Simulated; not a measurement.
# AgSe2Cr, PBE with spin-orbit coupling: a self-consistent calculation at fixed positions

Program: an electronic-structure code (development build), plane waves with its own PAW datasets. The cell is a crystal's, with a point defect. It was generated, and needn't be a real material.

## Input

Lengths are in Å, energies in eV and positions fractional. Keys for the starting density, mixing and convergence are left out.

```yaml
crystal:
  lattice:
    - [1.858625, 3.217346, 0.000675]
    - [-1.857455, 3.216671, -0.000404]
    - [-1.855797, 1.072292, 7.05142]
  atoms:
    - { symbol: Ag, position: [0.1303, 0.696715, 0.439147] }
    - { symbol: Se, position: [0.988188, 0.033106, 0.981148] }
    - { symbol: Cr, position: [0.359392, 0.351225, 0.792308] }
    - { symbol: Se, position: [0.733851, 0.462203, 0.196394] }
kpoints:
  mp_grid: { grid: [6, 6, 3], shift: [0.0, 0.5, 0.5] }
magnetization:
  noncollinear: true
  spin_orbit: true
scf:
  occupations: { method: fermi_dirac }
hamiltonian:
  pseudopotentials: { kind: paw_fr }
  xc: pbe
basis:
  ecutwfc: 420
```

## Result

- Free energy: -21905.1205 eV per cell, -5476.2801 eV per atom (its zero depends on the PAW datasets)
- Energy extrapolated to zero smearing: -21904.9963 eV per cell
- Valence electrons: 65
- k-points at the start of the run: 54
- Spin: spinor wavefunctions, with every site's spin moment under 0.01 μB

Electrons near each atom are the smooth valence density's integral over a sphere (radii in Å: Ag 1.40, Se 1.40, Cr 1.40). The spheres may overlap, only waves up to 11 Å⁻¹ are summed, and the values aren't ionic charges.

| Atom | Electrons |
|---|---|
| Ag 1 | 18.02 |
| Se 2 | 15.31 |
| Cr 3 | 13.21 |
| Se 4 | 15.10 |

Long-wave Fourier components of the smooth valence density, as the integral over the cell of the density times exp(-iG·r), in electrons:

| h k l | d, Å | Re | Im |
|---|---|---|---|
| 0 0 1 | 7.052 | 6.60 | -6.31 |
| 0 0 2 | 3.526 | 3.52 | 10.3 |
| 1 0 0 | 3.182 | 12.9 | -5.03 |
| 0 1 1 | 3.181 | 19.7 | -9.06 |
| 1 1 0 | 3.180 | 18.6 | 8.92 |
| 1 0 -1 | 3.079 | -13.0 | 17.9 |
| 0 1 0 | 3.079 | -9.77 | -0.50 |
| 1 1 1 | 3.078 | -8.37 | -19.6 |
| 1 0 1 | 2.750 | 13.6 | 4.17 |
| 1 1 -1 | 2.748 | 18.7 | -5.86 |
| 0 1 2 | 2.748 | 14.2 | 17.2 |
| 0 1 -1 | 2.562 | -0.15 | -20.9 |
| 1 1 2 | 2.561 | -4.00 | 8.79 |
| 1 0 -2 | 2.561 | 5.47 | -12.5 |

A later search on this cell and these settings reached a state 290 meV per atom lower, so the state above isn't the ground state.
